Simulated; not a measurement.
# Zn2W2O12Sr4, PBE: a self-consistent calculation at fixed positions

Program: an electronic-structure code (development build), plane waves with its own PAW datasets. The cell is a slab in vacuum. It was generated, and needn't be a real material.

## Input

Lengths are in Å, energies in eV and positions fractional. Keys for the starting density, mixing and convergence are left out.

```yaml
crystal:
  lattice:
    - [5.495198, 0.0, 0.0]
    - [2.759085, 4.77963, 0.0]
    - [0.0, 0.0, 20.986082]
  atoms:
    - { symbol: Zn, position: [0.767798, 0.856015, 0.195669] }
    - { symbol: Zn, position: [0.11871, 0.183413, 0.407032] }
    - { symbol: W, position: [0.135248, 0.116254, 0.079163] }
    - { symbol: W, position: [0.464832, 0.482352, 0.293035] }
    - { symbol: O, position: [0.261127, 0.354217, 0.021142] }
    - { symbol: O, position: [0.65076, 0.66612, 0.243847] }
    - { symbol: O, position: [0.972328, 0.485605, 0.14248] }
    - { symbol: O, position: [0.274805, 0.838351, 0.356395] }
    - { symbol: O, position: [0.955314, 0.955431, 0.143543] }
    - { symbol: O, position: [0.228667, 0.27924, 0.352478] }
    - { symbol: O, position: [0.317412, 0.755769, 0.031104] }
    - { symbol: O, position: [0.602591, 0.123835, 0.234951] }
    - { symbol: O, position: [0.494815, 0.975146, 0.137052] }
    - { symbol: O, position: [0.848448, 0.278662, 0.363551] }
    - { symbol: O, position: [0.767194, 0.362831, 0.016732] }
    - { symbol: O, position: [0.081452, 0.683751, 0.233292] }
    - { symbol: Sr, position: [0.449887, 0.472627, 0.142123] }
    - { symbol: Sr, position: [0.770479, 0.792637, 0.340191] }
    - { symbol: Sr, position: [0.820203, 0.806233, 0.02979] }
    - { symbol: Sr, position: [0.12523, 0.13684, 0.233861] }
kpoints:
  mp_grid: { grid: [4, 4, 1], shift: [0.5, 0.5, 0.0] }
magnetization:
  spin_polarized: false
scf:
  occupations: { method: fermi_dirac }
  lower_state_search: "off"
hamiltonian:
  pseudopotentials: { kind: paw }
  xc: pbe
basis:
  ecutwfc: 420
```

## Result

- Free energy: -48388.5481 eV per cell, -2419.4274 eV per atom (its zero depends on the PAW datasets)
- Energy extrapolated to zero smearing: -48388.4251 eV per cell
- Valence electrons: 164
- k-points at the start of the run: 8
- Spin: not polarised

Electrons near each atom are the smooth valence density's integral over a sphere (radii in Å: Zn 1.40, W 1.40, O 0.95, Sr 1.40). The spheres may overlap, only waves up to 11 Å⁻¹ are summed, and the values aren't ionic charges.

| Atom | Electrons |
|---|---|
| Zn 1 | 15.37 |
| Zn 2 | 14.09 |
| W 3 | 12.32 |
| W 4 | 12.16 |
| O 5 | 5.48 |
| O 6 | 5.76 |
| O 7 | 5.64 |
| O 8 | 5.60 |
| O 9 | 5.76 |
| O 10 | 5.88 |
| O 11 | 5.55 |
| O 12 | 5.95 |
| O 13 | 5.74 |
| O 14 | 5.76 |
| O 15 | 5.43 |
| O 16 | 5.75 |
| Sr 17 | 8.11 |
| Sr 18 | 8.12 |
| Sr 19 | 8.03 |
| Sr 20 | 8.14 |

Long-wave Fourier components of the smooth valence density, as its integral over the cell times exp(-iG·r), in electrons:

| h k l | d, Å | Re | Im |
|---|---|---|---|
| 0 0 1 | 20.986 | 33.4 | -113 |
| 0 0 2 | 10.493 | -22.7 | -14.6 |
| 0 0 3 | 6.995 | 19.5 | -16.2 |
| 0 0 4 | 5.247 | -4.64 | -10.9 |
| 0 1 0 | 4.780 | 7.71 | -4.17 |
| 1 1 0 | 4.769 | -7.74 | -9.17 |
| 1 0 0 | 4.759 | 10.7 | -5.00 |
| 0 1 1 | 4.660 | 3.16 | 2.47 |
| 0 1 -1 | 4.660 | 0.48 | 14.1 |
| 1 1 1 | 4.651 | -2.51 | 13.7 |
| 1 1 -1 | 4.651 | -0.20 | 2.23 |
| 1 0 1 | 4.641 | 1.39 | 0.82 |
| 1 0 -1 | 4.641 | 0.09 | 6.86 |
| 0 1 2 | 4.350 | 12.3 | -19.9 |

This state isn't known to be the ground state.
